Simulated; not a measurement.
# TbO2H2, a composed functional: a self-consistent calculation at fixed positions

Program: an electronic-structure code (development build), plane waves with its own PAW datasets. The system is an isolated atom, molecule or cluster in a periodic box.

## Input

Lengths are in Å, energies in eV and positions fractional. Keys for the starting density, mixing and convergence are left out.

```yaml
crystal:
  lattice:
    - [15.323085, 0.0, 0.0]
    - [0.0, 15.323085, 0.0]
    - [0.0, 0.0, 15.323085]
  atoms:
    - { symbol: Tb, position: [0.5, 0.5, 0.5], spin: 6 }
    - { symbol: O, position: [0.637683799, 0.5, 0.595515454] }
    - { symbol: H, position: [0.626933635, 0.5, 0.657953753] }
    - { symbol: O, position: [0.362316201, 0.5, 0.595515454] }
    - { symbol: H, position: [0.373066365, 0.5, 0.657953753] }
kpoints:
  mp_grid: { grid: [1, 1, 1], shift: [0, 0, 0] }
magnetization:
  spin_polarized: true
scf:
  occupations: { method: gaussian, width: 0.1583 }
hamiltonian:
  pseudopotentials: { kind: paw }
  xc:
    exchange: pbe
    correlation: pbe
    exx: { coeff: 0.249, omega: 0.328 }
basis:
  ecutwfc: 420
```

## Result

- Free energy: -11109.4896 eV per cell, -2221.8979 eV per atom (its zero depends on the PAW datasets)
- Energy extrapolated to zero smearing: -11109.4896 eV per cell
- Valence electrons: 33
- k-points at the start of the run: 1
- Spin: collinear
- Total spin moment of the cell: about 7.0 μB

Electrons near each atom are the smooth valence density's integral over a sphere (radii in Å: Tb 1.40, O 0.95, H 0.66). The spheres may overlap, only waves up to 11 Å⁻¹ are summed, and the values aren't ionic charges. The spin moments are the program's own, from other spheres that don't overlap.

| Atom | Electrons | Spin moment, μB |
|---|---|---|
| Tb 1 | 16.37 | 6.17 |
| O 2 | 5.73 | -0.01 |
| H 3 | 1.05 | 0.00 |
| O 4 | 5.73 | -0.01 |
| H 5 | 1.05 | 0.00 |

Long-wave Fourier components of the smooth valence density, as its integral over the cell times exp(-iG·r), in electrons:

| h k l | d, Å | Re | Im |
|---|---|---|---|
| 0 0 1 | 15.323 | -29.4 | 8.71 |
| 0 1 0 | 15.323 | -32.3 | 0.00 |
| 1 0 0 | 15.323 | -27.3 | 0.00 |
| 0 1 1 | 10.835 | 28.8 | -8.56 |
| 0 1 -1 | 10.835 | 28.8 | 8.56 |
| 1 0 1 | 10.835 | 24.8 | -5.61 |
| 1 0 -1 | 10.835 | 24.8 | 5.61 |
| 1 1 0 | 10.835 | 26.7 | 0.00 |
| 1 -1 0 | 10.835 | 26.7 | 0.00 |
| 1 1 1 | 8.847 | -24.3 | 5.52 |
| 1 1 -1 | 8.847 | -24.3 | -5.52 |
| 1 -1 1 | 8.847 | -24.3 | 5.52 |
| 1 -1 -1 | 8.847 | -24.3 | -5.52 |
| 0 0 2 | 7.662 | 20.6 | -13.2 |

This state isn't known to be the ground state.
